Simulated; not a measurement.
# CuCoP2O7, r2SCAN: a self-consistent calculation at fixed positions

Program: an electronic-structure code (development build), plane waves with its own PAW datasets. The cell is a slab in vacuum. It was generated, and needn't be a real material.

## Input

Lengths are in Å, energies in eV and positions fractional. Keys for the starting density, mixing and convergence are left out.

```yaml
crystal:
  lattice:
    - [6.323024, 0.0, 0.0]
    - [1.78939, -5.167746, 0.0]
    - [0.0, 0.0, 19.93505789]
  atoms:
    - { symbol: Cu, position: [0.610388, 0.540542, 0.55034848] }
    - { symbol: Co, position: [0.229925, 0.904486, 0.43121191] }
    - { symbol: P, position: [0.14536, 0.415444, 0.53192307] }
    - { symbol: P, position: [0.708238, 0.030962, 0.45474932] }
    - { symbol: O, position: [0.919213, 0.606253, 0.55874027] }
    - { symbol: O, position: [0.118853, 0.264289, 0.47459714] }
    - { symbol: O, position: [0.285923, 0.592567, 0.51946414] }
    - { symbol: O, position: [0.167187, 0.162342, 0.57361549] }
    - { symbol: O, position: [0.952382, 0.844396, 0.42638452] }
    - { symbol: O, position: [0.553464, 0.871204, 0.45604975] }
    - { symbol: O, position: [0.72982, 0.147238, 0.51777197] }
kpoints:
  mp_grid: { grid: [3, 4, 1], shift: [0.0, 0.0, 0.0] }
magnetization:
  spin_polarized: false
scf:
  occupations: { method: cold, width: 0.0123 }
  lower_state_search: "off"
hamiltonian:
  pseudopotentials: { kind: paw }
  xc: r2scan
efield:
  axis: 3
  dipole_correction: true
basis:
  ecutwfc: 500
```

## Result

- Free energy: -17252.6126 eV per cell, -1568.4193 eV per atom (its zero depends on the PAW datasets)
- Energy extrapolated to zero smearing: -17252.6126 eV per cell
- Valence electrons: 88
- k-points at the start of the run: 7
- Spin: not polarised

Electrons near each atom are the smooth valence density's integral over a sphere (radii in Å: Cu 1.40, Co 1.39, P 1.39, O 0.95). The spheres may overlap, only waves up to 11 Å⁻¹ are summed, and the values aren't ionic charges.

| Atom | Electrons |
|---|---|
| Cu 1 | 18.10 |
| Co 2 | 16.30 |
| P 3 | 9.89 |
| P 4 | 8.38 |
| O 5 | 5.81 |
| O 6 | 5.93 |
| O 7 | 5.87 |
| O 8 | 5.67 |
| O 9 | 5.74 |
| O 10 | 5.87 |
| O 11 | 5.92 |

Long-wave Fourier components of the smooth valence density, as its integral over the cell times exp(-iG·r), in electrons:

| h k l | d, Å | Re | Im |
|---|---|---|---|
| 0 0 1 | 19.935 | -82.3 | -0.51 |
| 0 0 2 | 9.967 | 66.7 | 0.34 |
| 0 0 3 | 6.645 | -44.5 | 0.89 |
| 1 0 0 | 5.975 | 0.04 | -5.77 |
| 1 0 1 | 5.723 | -5.73 | 1.79 |
| 1 0 -1 | 5.723 | 6.95 | 7.91 |
| 0 1 0 | 5.168 | 0.03 | 10.9 |
| 1 0 2 | 5.125 | 9.48 | 3.30 |
| 1 0 -2 | 5.125 | -14.0 | -8.04 |
| 0 1 1 | 5.002 | 6.39 | -23.9 |
| 0 1 -1 | 5.002 | -4.66 | 4.62 |
| 0 0 4 | 4.984 | 20.3 | -3.14 |
| 1 1 0 | 4.753 | 8.94 | -17.7 |
| 1 1 1 | 4.623 | -6.11 | 13.8 |

This state isn't known to be the ground state.
